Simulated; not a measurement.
# RuMn3N, a composed functional: a self-consistent calculation at fixed positions

Program: an electronic-structure code (development build), plane waves with its own PAW datasets. The cell is a known structure type with other elements put in, at an estimated volume. It was generated, and needn't be a real material.

## Input

Lengths are in Å, energies in eV and positions fractional. Keys for the starting density, mixing and convergence are left out.

```yaml
crystal:
  lattice:
    - [3.898097, 0.0, 0.0]
    - [0.0, 3.898097, 0.0]
    - [0.0, 0.0, 3.898097]
  atoms:
    - { symbol: Ru, position: [0.0, 0.0, 0.0], spin: 2.0 }
    - { symbol: Mn, position: [0.0, 0.5, 0.5], spin: 4.5 }
    - { symbol: Mn, position: [0.5, 0.0, 0.5], spin: 4.5 }
    - { symbol: Mn, position: [0.5, 0.5, 0.0], spin: 4.5 }
    - { symbol: "N", position: [0.5, 0.5, 0.5] }
kpoints:
  mp_grid: { grid: [5, 5, 5], shift: [0, 0, 0] }
magnetization:
  spin_polarized: true
scf:
  occupations: { method: fermi_dirac }
hamiltonian:
  pseudopotentials: { kind: paw }
  xc:
    exchange: pbe
    correlation: pbe
    exx: { coeff: 0.288, omega: 0.153 }
basis:
  ecutwfc: 420
```

## Result

- Free energy: -17959.0655 eV per cell, -3591.8131 eV per atom (its zero depends on the PAW datasets)
- Energy extrapolated to zero smearing: -17959.0466 eV per cell
- Valence electrons: 66
- k-points at the start of the run: 10
- Spin: collinear
- Total spin moment of the cell: about 5.1 μB

Electrons near each atom are the smooth valence density's integral over a sphere (radii in Å: Ru 1.40, Mn 1.40, N 1.02). The spheres may overlap, only waves up to 11 Å⁻¹ are summed, and the values aren't ionic charges. The spin moments are the program's own, from other spheres that don't overlap.

| Atom | Electrons | Spin moment, μB |
|---|---|---|
| Ru 1 | 15.23 | 1.15 |
| Mn 2 | 14.91 | -3.38 |
| Mn 3 | 14.92 | 3.42 |
| Mn 4 | 14.92 | 3.42 |
| N 5 | 5.29 | -0.04 |

Long-wave Fourier components of the smooth valence density, as its integral over the cell times exp(-iG·r), in electrons:

| h k l | d, Å | Re | Im |
|---|---|---|---|
| 0 0 1 | 3.898 | -3.95 | 0.00 |
| 0 1 0 | 3.898 | -3.95 | 0.00 |
| 1 0 0 | 3.898 | -3.99 | 0.00 |
| 0 1 1 | 2.756 | 2.25 | 0.00 |
| 0 1 -1 | 2.756 | 2.25 | 0.00 |
| 1 0 1 | 2.756 | 2.27 | 0.00 |
| 1 0 -1 | 2.756 | 2.27 | 0.00 |
| 1 1 0 | 2.756 | 2.27 | 0.00 |
| 1 -1 0 | 2.756 | 2.27 | 0.00 |
| 1 1 1 | 2.251 | 29.4 | 0.00 |
| 1 1 -1 | 2.251 | 29.4 | 0.00 |
| 1 -1 1 | 2.251 | 29.4 | 0.00 |
| 1 -1 -1 | 2.251 | 29.4 | 0.00 |
| 0 0 2 | 1.949 | 29.5 | 0.00 |

This state isn't known to be the ground state.
